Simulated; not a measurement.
# NaScAu2, PBE: a self-consistent calculation at fixed positions

Program: an electronic-structure code (development build), plane waves with its own PAW datasets. The cell is a known structure type with other elements put in, then strained and with its atoms displaced. It was generated, and needn't be a real material.

## Input

Lengths are in Å, energies in eV and positions fractional. Keys for the starting density, mixing and convergence are left out.

```yaml
crystal:
  lattice:
    - [3.723372, -0.027357, 0.045085]
    - [-1.885378, 3.338411, -0.02729]
    - [-1.789366, 1.112169, 6.666058]
  atoms:
    - { symbol: Na, position: [0.059937, 0.995989, 0.99647] }
    - { symbol: Sc, position: [0.50326, 0.43819, 0.509669] }
    - { symbol: Au, position: [0.207704, 0.744068, 0.73244] }
    - { symbol: Au, position: [0.820255, 0.338916, 0.283609] }
kpoints:
  mp_grid: { grid: [6, 6, 3], shift: [0.5, 0.0, 0.0] }
magnetization:
  spin_polarized: false
scf:
  occupations: { method: cold, width: 0.0998 }
  lower_state_search: "off"
hamiltonian:
  pseudopotentials: { kind: paw }
  xc: pbe
basis:
  ecutwfc: 420
```

## Result

- Free energy: -29921.3500 eV per cell, -7480.3375 eV per atom (its zero depends on the PAW datasets)
- Energy extrapolated to zero smearing: -29921.3499 eV per cell
- Valence electrons: 58
- k-points at the start of the run: 54
- Spin: not polarised

Electrons near each atom are the smooth valence density's integral over a sphere (radii in Å: Na 1.40, Sc 1.40, Au 1.40). The spheres may overlap, only waves up to 11 Å⁻¹ are summed, and the values aren't ionic charges.

| Atom | Electrons |
|---|---|
| Na 1 | 8.52 |
| Sc 2 | 9.93 |
| Au 3 | 17.97 |
| Au 4 | 17.98 |

Long-wave Fourier components of the smooth valence density, as its integral over the cell times exp(-iG·r), in electrons:

| h k l | d, Å | Re | Im |
|---|---|---|---|
| 0 0 1 | 6.689 | -6.78 | 1.05 |
| 0 0 2 | 3.344 | -10.4 | 1.92 |
| 0 1 0 | 3.281 | -6.51 | -0.44 |
| 1 -1 -1 | 3.214 | 2.55 | 0.02 |
| 1 0 0 | 3.197 | 8.27 | -3.11 |
| 0 1 1 | 3.153 | -7.81 | 9.18 |
| 1 -1 0 | 3.128 | -11.7 | -9.48 |
| 1 0 -1 | 3.056 | -10.8 | -1.48 |
| 0 1 -1 | 2.775 | 32.8 | -1.91 |
| 1 0 1 | 2.739 | 30.2 | -5.25 |
| 1 -1 -2 | 2.711 | 30.9 | 1.19 |
| 1 -1 1 | 2.562 | 5.22 | 0.76 |
| 0 1 2 | 2.557 | 11.8 | -5.19 |
| 1 0 -2 | 2.492 | -0.25 | -3.05 |

This state isn't known to be the ground state.
